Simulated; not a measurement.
# Sc2Ge4, r2SCAN: a self-consistent calculation at fixed positions

Program: an electronic-structure code (development build), plane waves with its own PAW datasets. The cell is a known structure type with other elements put in, then strained and with its atoms displaced. It was generated, and needn't be a real material.

## Input

Lengths are in Å, energies in eV and positions fractional. Keys for the starting density, mixing and convergence are left out.

```yaml
crystal:
  lattice:
    - [3.743935, 0.024253, -0.049413]
    - [1.82428, -7.32698, 0.024079]
    - [0.048952, 0.02458, -3.743358]
  atoms:
    - { symbol: Sc, position: [0.116684, 0.777372, 0.746611] }
    - { symbol: Sc, position: [0.8758, 0.220177, 0.248607] }
    - { symbol: Ge, position: [0.770145, 0.49989, 0.72061] }
    - { symbol: Ge, position: [0.276812, 0.481976, 0.23699] }
    - { symbol: Ge, position: [0.436193, 0.108439, 0.783929] }
    - { symbol: Ge, position: [0.548734, 0.883532, 0.306225] }
kpoints:
  mp_grid: { grid: [5, 3, 5], shift: [0.5, 0.5, 0.5] }
magnetization:
  spin_polarized: false
scf:
  occupations: { method: fermi_dirac }
  lower_state_search: "off"
hamiltonian:
  pseudopotentials: { kind: paw }
  xc: r2scan
basis:
  ecutwfc: 500
```

## Result

- Free energy: -21495.6453 eV per cell, -3582.6075 eV per atom (its zero depends on the PAW datasets)
- Energy extrapolated to zero smearing: -21495.6093 eV per cell
- Valence electrons: 78
- k-points at the start of the run: 38
- Spin: not polarised

Electrons near each atom are the smooth valence density's integral over a sphere (radii in Å: Sc 1.40, Ge 1.40). The spheres may overlap, only waves up to 11 Å⁻¹ are summed, and the values aren't ionic charges.

| Atom | Electrons |
|---|---|
| Sc 1 | 9.72 |
| Sc 2 | 9.78 |
| Ge 3 | 13.21 |
| Ge 4 | 13.22 |
| Ge 5 | 13.22 |
| Ge 6 | 13.24 |

Long-wave Fourier components of the smooth valence density, as its integral over the cell times exp(-iG·r), in electrons:

| h k l | d, Å | Re | Im |
|---|---|---|---|
| 0 1 0 | 7.338 | -2.65 | -0.95 |
| 0 0 1 | 3.742 | -2.67 | 0.26 |
| 0 2 0 | 3.669 | 10.6 | 2.39 |
| 1 0 0 | 3.638 | -9.83 | -0.62 |
| 1 1 0 | 3.616 | -8.93 | -1.03 |
| 0 1 -1 | 3.351 | 2.01 | -4.70 |
| 0 1 1 | 3.316 | -1.80 | -3.46 |
| 1 -1 0 | 2.991 | -14.9 | -0.65 |
| 1 2 0 | 2.954 | -13.0 | -1.22 |
| 1 0 1 | 2.647 | -3.10 | -1.16 |
| 0 2 -1 | 2.637 | -15.9 | -5.89 |
| 1 1 1 | 2.629 | 6.34 | 1.49 |
| 0 2 1 | 2.603 | 14.2 | -3.92 |
| 1 1 -1 | 2.572 | -3.99 | 6.56 |

This state isn't known to be the ground state.
